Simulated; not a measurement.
# Ga8Se16Cd4, a composed functional: a self-consistent calculation at fixed positions

Program: an electronic-structure code (development build), plane waves with its own PAW datasets. The cell is a crystal's, with a point defect. It was generated, and needn't be a real material.

## Input

Lengths are in Å, energies in eV and positions fractional. Keys for the starting density, mixing and convergence are left out.

```yaml
crystal:
  lattice:
    - [-2.62212, 7.823865, 5.067014]
    - [7.732113, -2.605478, 4.993781]
    - [2.611244, 2.594602, -5.051929]
  atoms:
    - { symbol: Ga, position: [0.367625, 0.116684, 0.972701] }
    - { symbol: Ga, position: [0.388129, 0.624495, 0.513325] }
    - { symbol: Ga, position: [0.880455, 0.110976, 0.507449] }
    - { symbol: Ga, position: [0.87244, 0.613269, 0.983542] }
    - { symbol: Se, position: [0.187475, 0.218632, 0.10591] }
    - { symbol: Se, position: [0.182471, 0.712031, 0.596583] }
    - { symbol: Cd, position: [0.680608, 0.214734, 0.620504] }
    - { symbol: Se, position: [0.67766, 0.706074, 0.108263] }
    - { symbol: Se, position: [0.293506, 0.044283, 0.616728] }
    - { symbol: Se, position: [0.282066, 0.554233, 0.114001] }
    - { symbol: Se, position: [0.783508, 0.030516, 0.101058] }
    - { symbol: Se, position: [0.78266, 0.554256, 0.613465] }
    - { symbol: Se, position: [0.47013, 0.441349, 0.567744] }
    - { symbol: Se, position: [0.455971, 0.92232, 0.088917] }
    - { symbol: Se, position: [0.937599, 0.433847, 0.112276] }
    - { symbol: Se, position: [0.956147, 0.945423, 0.611108] }
    - { symbol: Se, position: [0.060934, 0.301529, 0.667266] }
    - { symbol: Se, position: [0.060035, 0.803633, 0.169992] }
    - { symbol: Se, position: [0.589513, 0.327141, 0.1545] }
    - { symbol: Se, position: [0.578557, 0.802814, 0.683962] }
    - { symbol: Ga, position: [0.240209, 0.246869, 0.498549] }
    - { symbol: Ga, position: [0.242472, 0.742722, 0.000638] }
    - { symbol: Ga, position: [0.746471, 0.220815, 0.992196] }
    - { symbol: Ga, position: [0.725478, 0.738203, 0.508971] }
    - { symbol: Cd, position: [0.993894, 0.992295, 0.016351] }
    - { symbol: Cd, position: [0.996224, 0.50071, 0.469283] }
    - { symbol: Cd, position: [0.517346, 0.005789, 0.492979] }
    - { symbol: Se, position: [0.503191, 0.496949, 0.996247] }
kpoints:
  mp_grid: { grid: [2, 2, 3], shift: [0.0, 0.5, 0.5] }
magnetization:
  spin_polarized: false
scf:
  occupations: { method: fermi_dirac, width: 0.012 }
  lower_state_search: "off"
hamiltonian:
  pseudopotentials: { kind: paw }
  xc: { exchange: b88, correlation: lda }
basis:
  ecutwfc: 420
```

## Result

- Free energy: -152210.8304 eV per cell, -5436.1011 eV per atom (its zero depends on the PAW datasets)
- Energy extrapolated to zero smearing: -152210.8289 eV per cell
- Valence electrons: 440
- k-points at the start of the run: 6
- Spin: not polarised

Electrons near each atom are the smooth valence density's integral over a sphere (radii in Å: Ga 1.40, Se 1.40, Cd 1.40). The spheres may overlap, only waves up to 11 Å⁻¹ are summed, and the values aren't ionic charges.

| Atom | Electrons |
|---|---|
| Ga 1 | 12.52 |
| Ga 2 | 12.78 |
| Ga 3 | 12.94 |
| Ga 4 | 12.71 |
| Se 5 | 15.28 |
| Se 6 | 15.32 |
| Cd 7 | 19.28 |
| Se 8 | 15.29 |
| Se 9 | 15.46 |
| Se 10 | 15.44 |
| Se 11 | 15.60 |
| Se 12 | 15.60 |
| Se 13 | 15.43 |
| Se 14 | 15.34 |
| Se 15 | 15.75 |
| Se 16 | 15.58 |
| Se 17 | 15.36 |
| Se 18 | 15.43 |
| Se 19 | 15.37 |
| Se 20 | 15.62 |
| Ga 21 | 12.38 |
| Ga 22 | 12.64 |
| Ga 23 | 12.89 |
| Ga 24 | 12.89 |
| Cd 25 | 19.33 |
| Cd 26 | 19.44 |
| Cd 27 | 19.29 |
| Se 28 | 15.35 |

Long-wave Fourier components of the smooth valence density, as its integral over the cell times exp(-iG·r), in electrons:

| h k l | d, Å | Re | Im |
|---|---|---|---|
| 1 0 0 | 9.267 | 0.64 | 13.8 |
| 0 1 0 | 9.161 | 3.37 | 1.24 |
| 1 -1 0 | 7.348 | -3.59 | 1.89 |
| 0 0 1 | 5.947 | -3.89 | 3.12 |
| 1 1 0 | 5.913 | 3.30 | -2.41 |
| 1 0 -1 | 5.665 | 10.1 | 6.39 |
| 0 1 -1 | 5.641 | 1.26 | -4.77 |
| 1 1 -1 | 5.041 | 11.7 | 1.21 |
| 2 0 0 | 4.633 | 12.8 | 1.85 |
| 1 -1 1 | 4.622 | 10.7 | -11.6 |
| 1 -1 -1 | 4.622 | 11.8 | -18.6 |
| 0 2 0 | 4.581 | 16.6 | -29.4 |
| 2 -1 0 | 4.545 | 2.31 | -2.57 |
| 1 0 1 | 4.532 | 0.64 | -7.81 |

This state isn't known to be the ground state.
